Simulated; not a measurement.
# O12Ba4Y2Ru2, LDA: a self-consistent calculation at fixed positions

Program: an electronic-structure code (development build), plane waves with its own PAW datasets. The cell is a slab in vacuum. It was generated, and needn't be a real material.

## Input

Lengths are in Å, energies in eV and positions fractional. Keys for the starting density, mixing and convergence are left out.

```yaml
crystal:
  lattice:
    - [6.13504, 0.0, 0.0]
    - [3.163603, -4.906533, 0.0]
    - [0.0, 0.0, 20.215167]
  atoms:
    - { symbol: O, position: [0.972208, 0.465025, 0.153876] }
    - { symbol: O, position: [0.303094, 0.770693, 0.386647] }
    - { symbol: O, position: [0.33796, 0.276766, 0.027444] }
    - { symbol: O, position: [0.63047, 0.60762, 0.268054] }
    - { symbol: O, position: [0.316235, 0.751627, 0.027439] }
    - { symbol: O, position: [0.655006, 0.07509, 0.262381] }
    - { symbol: O, position: [0.982814, 0.936809, 0.149106] }
    - { symbol: O, position: [0.29439, 0.257092, 0.395519] }
    - { symbol: O, position: [0.497891, 0.914506, 0.151087] }
    - { symbol: O, position: [0.867969, 0.198635, 0.38641] }
    - { symbol: O, position: [0.787447, 0.294713, 0.027643] }
    - { symbol: O, position: [0.114962, 0.592905, 0.260787] }
    - { symbol: Ba, position: [0.444781, 0.477372, 0.144756] }
    - { symbol: Ba, position: [0.809787, 0.763266, 0.380212] }
    - { symbol: Ba, position: [0.826309, 0.772356, 0.028912] }
    - { symbol: Ba, position: [0.133142, 0.104852, 0.266153] }
    - { symbol: "Y", position: [0.119716, 0.120294, 0.094325] }
    - { symbol: "Y", position: [0.478067, 0.418, 0.323742] }
    - { symbol: Ru, position: [0.785721, 0.804371, 0.212847] }
    - { symbol: Ru, position: [0.141578, 0.083718, 0.444826] }
kpoints:
  mp_grid: { grid: [4, 4, 1], shift: [0.5, 0.0, 0.0] }
magnetization:
  spin_polarized: false
scf:
  occupations: { method: fermi_dirac, width: 0.052 }
  lower_state_search: "off"
hamiltonian:
  pseudopotentials: { kind: paw }
  xc: lda
basis:
  ecutwfc: 420
```

## Result

- Free energy: -48794.9371 eV per cell, -2439.7469 eV per atom (its zero depends on the PAW datasets)
- Energy extrapolated to zero smearing: -48794.8323 eV per cell
- Valence electrons: 166
- k-points at the start of the run: 8
- Spin: not polarised

Electrons near each atom are the smooth valence density's integral over a sphere (radii in Å: O 0.95, Ba 1.40, Y 1.40, Ru 1.40). The spheres may overlap, only waves up to 11 Å⁻¹ are summed, and the values aren't ionic charges.

| Atom | Electrons |
|---|---|
| O 1 | 5.65 |
| O 2 | 5.62 |
| O 3 | 5.36 |
| O 4 | 5.61 |
| O 5 | 5.37 |
| O 6 | 5.92 |
| O 7 | 5.65 |
| O 8 | 5.57 |
| O 9 | 5.61 |
| O 10 | 5.65 |
| O 11 | 5.41 |
| O 12 | 5.64 |
| Ba 13 | 7.39 |
| Ba 14 | 7.36 |
| Ba 15 | 7.31 |
| Ba 16 | 7.39 |
| Y 17 | 9.46 |
| Y 18 | 9.30 |
| Ru 19 | 16.18 |
| Ru 20 | 15.43 |

Long-wave Fourier components of the smooth valence density, as its integral over the cell times exp(-iG·r), in electrons:

| h k l | d, Å | Re | Im |
|---|---|---|---|
| 0 0 1 | 20.215 | 13.3 | -109 |
| 0 0 2 | 10.108 | -9.37 | -1.82 |
| 0 0 3 | 6.738 | 9.10 | -26.4 |
| 1 1 0 | 5.248 | -2.82 | -7.51 |
| 1 0 0 | 5.156 | 11.8 | -4.14 |
| 1 1 1 | 5.079 | -2.95 | 13.7 |
| 1 1 -1 | 5.079 | -6.66 | 2.98 |
| 0 0 4 | 5.054 | 0.35 | 6.85 |
| 1 0 1 | 4.996 | 2.58 | 4.91 |
| 1 0 -1 | 4.996 | -6.77 | 14.6 |
| 0 1 0 | 4.907 | 14.4 | 1.02 |
| 0 1 1 | 4.768 | 0.41 | 2.20 |
| 0 1 -1 | 4.768 | -13.0 | 14.1 |
| 1 1 2 | 4.657 | 12.5 | -9.42 |

This state isn't known to be the ground state.
